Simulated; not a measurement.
# Ni2O4H4, LDA: a self-consistent calculation at fixed positions

Program: an electronic-structure code (development build), plane waves with its own PAW datasets. The cell is strained, with displaced atoms. It was generated, and needn't be a real material.

## Input

Lengths are in Å, energies in eV and positions fractional. Keys for the starting density, mixing and convergence are left out.

```yaml
crystal:
  lattice:
    - [4.806266, 2.799058, 0.001795]
    - [-1.59832, 2.79253, -0.000665]
    - [0.001812, -8.5e-05, 4.72922]
  atoms:
    - { symbol: Ni, position: [0.996981, 0.007807, 0.004625] }
    - { symbol: Ni, position: [0.497229, 0.500367, 0.001863] }
    - { symbol: O, position: [0.161888, 0.488425, 0.214552] }
    - { symbol: O, position: [0.673702, 0.995643, 0.214186] }
    - { symbol: O, position: [0.333513, 0.99543, 0.783109] }
    - { symbol: O, position: [0.834993, 0.505672, 0.784473] }
    - { symbol: H, position: [0.168384, 0.498863, 0.453637] }
    - { symbol: H, position: [0.664159, 0.996133, 0.460983] }
    - { symbol: H, position: [0.333629, 0.007139, 0.546059] }
    - { symbol: H, position: [0.83159, 0.495731, 0.547143] }
kpoints:
  mp_grid: { grid: [3, 6, 4], shift: [0.0, 0.5, 0.5] }
magnetization:
  spin_polarized: false
scf:
  occupations: { method: cold, width: 0.032 }
  lower_state_search: "off"
hamiltonian:
  pseudopotentials: { kind: paw }
  xc: lda
basis:
  ecutwfc: 420
```

## Result

- Free energy: -13825.3045 eV per cell, -1382.5304 eV per atom (its zero depends on the PAW datasets)
- Energy extrapolated to zero smearing: -13825.3041 eV per cell
- Valence electrons: 64
- k-points at the start of the run: 36
- Spin: not polarised

Electrons near each atom are the smooth valence density's integral over a sphere (radii in Å: Ni 1.38, O 0.95, H 0.66). The spheres may overlap, only waves up to 11 Å⁻¹ are summed, and the values aren't ionic charges.

| Atom | Electrons |
|---|---|
| Ni 1 | 17.55 |
| Ni 2 | 17.46 |
| O 3 | 5.63 |
| O 4 | 5.60 |
| O 5 | 5.63 |
| O 6 | 5.63 |
| H 7 | 0.71 |
| H 8 | 0.66 |
| H 9 | 0.72 |
| H 10 | 0.72 |

Long-wave Fourier components of the smooth valence density, as its integral over the cell times exp(-iG·r), in electrons:

| h k l | d, Å | Re | Im |
|---|---|---|---|
| 1 0 0 | 5.562 | 0.37 | 0.20 |
| 0 0 1 | 4.729 | 33.5 | -0.57 |
| 1 0 1 | 3.604 | 0.28 | -0.44 |
| 1 0 -1 | 3.602 | -0.08 | 0.64 |
| 0 1 0 | 3.217 | -0.02 | -0.59 |
| 1 1 0 | 2.794 | 16.5 | -0.36 |
| 2 0 0 | 2.781 | 16.8 | 1.08 |
| 1 -1 0 | 2.776 | 17.2 | 1.37 |
| 0 1 -1 | 2.661 | 0.38 | -0.36 |
| 0 1 1 | 2.660 | -0.49 | -0.76 |
| 1 1 -1 | 2.406 | 10.4 | 0.18 |
| 1 1 1 | 2.406 | 35.7 | -0.45 |
| 2 0 1 | 2.398 | 10.3 | 0.47 |
| 2 0 -1 | 2.397 | 35.8 | 1.20 |

This state isn't known to be the ground state.
